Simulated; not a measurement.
# Si6Li2Zr, PBEsol: a self-consistent calculation at fixed positions

Program: an electronic-structure code (development build), plane waves with its own PAW datasets. The cell is a known structure type with other elements put in, at an estimated volume. It was generated, and needn't be a real material.

## Input

Lengths are in Å, energies in eV and positions fractional. Keys for the starting density, mixing and convergence are left out.

```yaml
crystal:
  lattice:
    - [5.454641, 0.0, 0.0]
    - [-2.727321, 4.723862, 0.0]
    - [0.0, 0.0, 5.104142]
  atoms:
    - { symbol: Si, position: [0.333, 0.0, 0.24] }
    - { symbol: Si, position: [0.0, 0.333, 0.24] }
    - { symbol: Si, position: [0.667, 0.667, 0.24] }
    - { symbol: Si, position: [0.0, 0.667, 0.76] }
    - { symbol: Si, position: [0.667, 0.0, 0.76] }
    - { symbol: Si, position: [0.333, 0.333, 0.76] }
    - { symbol: Li, position: [0.3333, 0.6667, 0.5] }
    - { symbol: Li, position: [0.6667, 0.3333, 0.5] }
    - { symbol: Zr, position: [0.0, 0.0, 0.0] }
kpoints:
  mp_grid: { grid: [4, 4, 4], shift: [0.0, 0.0, 0.0] }
magnetization:
  spin_polarized: false
scf:
  occupations: { method: fermi_dirac, width: 0.0255 }
  lower_state_search: "off"
hamiltonian:
  pseudopotentials: { kind: paw }
  xc: pbesol
basis:
  ecutwfc: 420
```

## Result

- Free energy: -8250.9350 eV per cell, -916.7706 eV per atom (its zero depends on the PAW datasets)
- Energy extrapolated to zero smearing: -8250.9308 eV per cell
- Valence electrons: 42
- k-points at the start of the run: 24
- Spin: not polarised

Electrons near each atom are the smooth valence density's integral over a sphere (radii in Å: Si 1.40, Li 1.40, Zr 1.40). The spheres may overlap, only waves up to 11 Å⁻¹ are summed, and the values aren't ionic charges.

| Atom | Electrons |
|---|---|
| Si 1 | 3.44 |
| Si 2 | 3.44 |
| Si 3 | 3.44 |
| Si 4 | 3.44 |
| Si 5 | 3.44 |
| Si 6 | 3.44 |
| Li 7 | 4.02 |
| Li 8 | 4.02 |
| Zr 9 | 11.95 |

Long-wave Fourier components of the smooth valence density, as its integral over the cell times exp(-iG·r), in electrons:

| h k l | d, Å | Re | Im |
|---|---|---|---|
| 0 0 1 | 5.104 | 5.37 | 0.00 |
| 0 1 0 | 4.724 | 6.64 | 0.00 |
| 1 0 0 | 4.724 | 6.64 | 0.00 |
| 1 -1 0 | 4.724 | 6.64 | 0.00 |
| 0 1 1 | 3.467 | 9.33 | 0.00 |
| 0 1 -1 | 3.467 | 9.33 | 0.00 |
| 1 0 1 | 3.467 | 9.33 | 0.00 |
| 1 0 -1 | 3.467 | 9.33 | 0.00 |
| 1 -1 1 | 3.467 | 9.33 | 0.00 |
| 1 -1 -1 | 3.467 | 9.33 | 0.00 |
| 1 1 0 | 2.727 | 6.87 | 0.00 |
| 1 -2 0 | 2.727 | 6.87 | 0.00 |
| 2 -1 0 | 2.727 | 6.87 | 0.00 |
| 0 0 2 | 2.552 | 5.16 | 0.00 |

This state isn't known to be the ground state.
